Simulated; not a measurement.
# GaW, ωPBEh: a self-consistent calculation at fixed positions

Program: an electronic-structure code (development build), plane waves with its own PAW datasets. The cell is a known structure type with other elements put in, then strained and with its atoms displaced. It was generated, and needn't be a real material.

## Input

Lengths are in Å, energies in eV and positions fractional. Keys for the starting density, mixing and convergence are left out.

```yaml
crystal:
  lattice:
    - [3.045917, -0.004522, -0.021623]
    - [-1.526875, 2.647846, 0.013263]
    - [-1.550834, 0.887601, 3.894094]
  atoms:
    - { symbol: Ga, position: [0.528416, 0.543375, 0.510594] }
    - { symbol: W, position: [0.055929, 0.017726, 0.004193], spin: 1.0 }
kpoints:
  mp_grid: { grid: [4, 4, 3], shift: [0, 0, 0] }
magnetization:
  spin_polarized: true
scf:
  occupations: { method: fermi_dirac, width: 0.0178 }
hamiltonian:
  pseudopotentials: { kind: paw }
  xc: wpbeh
basis:
  ecutwfc: 420
```

## Result

The hybrid ran on the mesh above. Its free energy and density were then corrected to a 7×7×5 mesh, by adding the change that a PBE run showed between the two meshes.

- Free energy: -14158.0127 eV per cell, -7079.0063 eV per atom (its zero depends on the PAW datasets)
- Valence electrons: 27
- k-points at the start of the run: 26
- Spin: collinear, with every site's spin moment under 0.01 μB

Electrons near each atom are the smooth valence density's integral over a sphere (radii in Å: Ga 1.40, W 1.40). The spheres may overlap, only waves up to 11 Å⁻¹ are summed, and the values aren't ionic charges.

| Atom | Electrons |
|---|---|
| Ga 1 | 12.54 |
| W 2 | 12.51 |

Long-wave Fourier components of the smooth valence density, as its integral over the cell times exp(-iG·r), in electrons:

| h k l | d, Å | Re | Im |
|---|---|---|---|
| 0 0 1 | 3.882 | -0.91 | 0.44 |
| 1 -1 -1 | 2.585 | -2.38 | -2.64 |
| 0 1 0 | 2.579 | -2.08 | 1.59 |
| 1 0 0 | 2.565 | -2.61 | -0.58 |
| 1 0 -1 | 2.412 | 13.0 | -2.61 |
| 0 1 1 | 2.410 | 12.8 | -3.38 |
| 1 -1 0 | 2.395 | 13.0 | -0.50 |
| 1 -1 -2 | 1.970 | 10.3 | 0.85 |
| 0 1 -1 | 1.956 | 10.3 | -1.70 |
| 1 0 1 | 1.944 | 9.89 | -2.96 |
| 0 0 2 | 1.941 | 10.2 | -1.08 |
| 1 0 -2 | 1.755 | -3.43 | -0.55 |
| 0 1 2 | 1.750 | -2.87 | 1.96 |
| 1 -1 1 | 1.736 | -3.43 | -0.87 |

This state isn't known to be the ground state.
